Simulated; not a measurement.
# SeBi2O2, r2SCAN: a self-consistent calculation at fixed positions

Program: an electronic-structure code (development build), plane waves with its own PAW datasets. The cell is a known structure type with other elements put in, at an estimated volume, with no exact symmetry. It was generated, and needn't be a real material. It carries a charge of -1 e.

## Input

Lengths are in Å, energies in eV and positions fractional. Keys for the starting density, mixing and convergence are left out.

```yaml
crystal:
  lattice:
    - [0.09338596, 4.04855877, -0.11917378]
    - [3.96281376, 0.09338596, 0.05376906]
    - [1.94371622, 2.25800285, -6.67807154]
  atoms:
    - { symbol: Se, position: [0.009119, 0.994584, 0.002415], spin: 0.2 }
    - { symbol: Bi, position: [0.365327, 0.339358, 0.287881], spin: 0.2 }
    - { symbol: Bi, position: [0.635613, 0.645114, 0.711603], spin: 0.2 }
    - { symbol: O, position: [0.501792, 0.994067, 0.001343], spin: 0.2 }
    - { symbol: O, position: [0.996181, 0.496517, 0.993981], spin: 0.2 }
kpoints:
  mp_grid: { grid: [5, 5, 3], shift: [0.0, 0.0, 0.0] }
magnetization:
  spin_polarized: true
scf:
  occupations: { method: fermi_dirac, width: 0.07 }
hamiltonian:
  pseudopotentials: { kind: paw }
  xc: r2scan
basis:
  ecutwfc: 500
total_charge: -1.0
```

## Result

- Free energy: -31421.2297 eV per cell, -6284.2459 eV per atom (its zero depends on the PAW datasets)
- Energy extrapolated to zero smearing: -31421.2113 eV per cell
- Valence electrons: 59
- k-points at the start of the run: 38
- Spin: collinear, with every site's spin moment under 0.01 μB

Electrons near each atom are the smooth valence density's integral over a sphere (radii in Å: Se 1.40, Bi 1.40, O 0.95). The spheres may overlap, only waves up to 11 Å⁻¹ are summed, and the values aren't ionic charges.

| Atom | Electrons |
|---|---|
| Se 1 | 15.47 |
| Bi 2 | 12.69 |
| Bi 3 | 12.68 |
| O 4 | 5.68 |
| O 5 | 5.71 |

Long-wave Fourier components of the smooth valence density, as the integral over the cell of the density times exp(-iG·r), in electrons:

| h k l | d, Å | Re | Im |
|---|---|---|---|
| 0 0 1 | 6.635 | 19.6 | -0.07 |
| 1 0 1 | 3.929 | 1.09 | -0.47 |
| 0 1 0 | 3.823 | 1.20 | -0.05 |
| 1 0 0 | 3.804 | -0.52 | -0.48 |
| 0 1 1 | 3.764 | -0.43 | -0.54 |
| 0 0 2 | 3.317 | 5.28 | -0.11 |
| 1 0 2 | 3.074 | 25.8 | -0.37 |
| 0 1 -1 | 2.992 | 25.2 | 1.49 |
| 0 1 2 | 2.909 | 23.9 | 0.41 |
| 1 0 -1 | 2.900 | 23.8 | -0.54 |
| 1 1 1 | 2.897 | 16.9 | -0.13 |
| 1 -1 0 | 2.762 | 15.9 | -1.48 |
| 1 1 2 | 2.676 | -1.40 | -1.23 |
| 1 1 0 | 2.635 | -1.35 | -0.66 |

This state isn't known to be the ground state.
